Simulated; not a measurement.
# Se8Al4Li3, PBE: a self-consistent calculation at fixed positions

Program: an electronic-structure code (development build), plane waves with its own PAW datasets. The cell is a crystal's, with a point defect. It was generated, and needn't be a real material.

## Input

Lengths are in Å, energies in eV and positions fractional. Keys for the starting density, mixing and convergence are left out.

```yaml
crystal:
  lattice:
    - [6.564715, -0.107722, -0.092202]
    - [-0.130504, 8.072011, 0.076841]
    - [-0.088159, 0.060645, 6.335749]
  atoms:
    - { symbol: Se, position: [0.063566, 0.107593, 0.644294] }
    - { symbol: Se, position: [0.925372, 0.889929, 0.141476] }
    - { symbol: Se, position: [0.4453, 0.620188, 0.136694] }
    - { symbol: Se, position: [0.562057, 0.385215, 0.644298] }
    - { symbol: Se, position: [0.392213, 0.136693, 0.117768] }
    - { symbol: Se, position: [0.613313, 0.842735, 0.589224] }
    - { symbol: Se, position: [0.095296, 0.629954, 0.622095] }
    - { symbol: Se, position: [0.90732, 0.356544, 0.115905] }
    - { symbol: Al, position: [0.057883, 0.123057, 0.9959] }
    - { symbol: Al, position: [0.924736, 0.878225, 0.507215] }
    - { symbol: Al, position: [0.429542, 0.621251, 0.500754] }
    - { symbol: Al, position: [0.57979, 0.386415, 4.2e-05] }
    - { symbol: Li, position: [0.094234, 0.627818, 0.013584] }
    - { symbol: Li, position: [0.918346, 0.367974, 0.506696] }
    - { symbol: Li, position: [0.410487, 0.101827, 0.502209] }
kpoints:
  mp_grid: { grid: [3, 3, 3], shift: [0.5, 0.5, 0.0] }
magnetization:
  spin_polarized: false
scf:
  occupations: { method: fermi_dirac }
hamiltonian:
  pseudopotentials: { kind: paw }
  xc: pbe
total_charge: -1
basis:
  ecutwfc: 420
```

## Result

- Free energy: -46523.8418 eV per cell, -3101.5895 eV per atom (its zero depends on the PAW datasets)
- Energy extrapolated to zero smearing: -46523.8418 eV per cell
- Valence electrons: 150
- k-points at the start of the run: 14
- Spin: not polarised

Electrons near each atom are the smooth valence density's integral over a sphere (radii in Å: Se 1.40, Al 1.40, Li 1.40). The spheres may overlap, only waves up to 11 Å⁻¹ are summed, and the values aren't ionic charges.

| Atom | Electrons |
|---|---|
| Se 1 | 15.41 |
| Se 2 | 15.30 |
| Se 3 | 15.27 |
| Se 4 | 15.35 |
| Se 5 | 15.23 |
| Se 6 | 15.44 |
| Se 7 | 15.26 |
| Se 8 | 15.34 |
| Al 9 | 2.73 |
| Al 10 | 2.80 |
| Al 11 | 2.69 |
| Al 12 | 2.57 |
| Li 13 | 2.90 |
| Li 14 | 2.92 |
| Li 15 | 2.85 |

Long-wave Fourier components of the smooth valence density, as its integral over the cell times exp(-iG·r), in electrons:

| h k l | d, Å | Re | Im |
|---|---|---|---|
| 0 1 0 | 8.068 | -2.03 | -0.62 |
| 1 0 0 | 6.560 | 3.21 | 0.50 |
| 0 0 1 | 6.333 | -2.83 | -1.13 |
| 1 -1 0 | 5.172 | 12.8 | 0.15 |
| 0 1 1 | 5.027 | -0.60 | -12.7 |
| 1 1 0 | 5.012 | 8.36 | -1.76 |
| 0 1 -1 | 4.938 | -2.15 | -6.41 |
| 1 0 -1 | 4.620 | 1.45 | -4.97 |
| 1 0 1 | 4.495 | 3.42 | -0.76 |
| 1 -1 -1 | 4.073 | -2.55 | -5.85 |
| 0 2 0 | 4.034 | -2.42 | -3.20 |
| 1 1 -1 | 3.948 | 6.40 | -5.64 |
| 1 -1 1 | 3.942 | 1.33 | -4.25 |
| 1 1 1 | 3.912 | 1.06 | -0.12 |

This state isn't known to be the ground state.
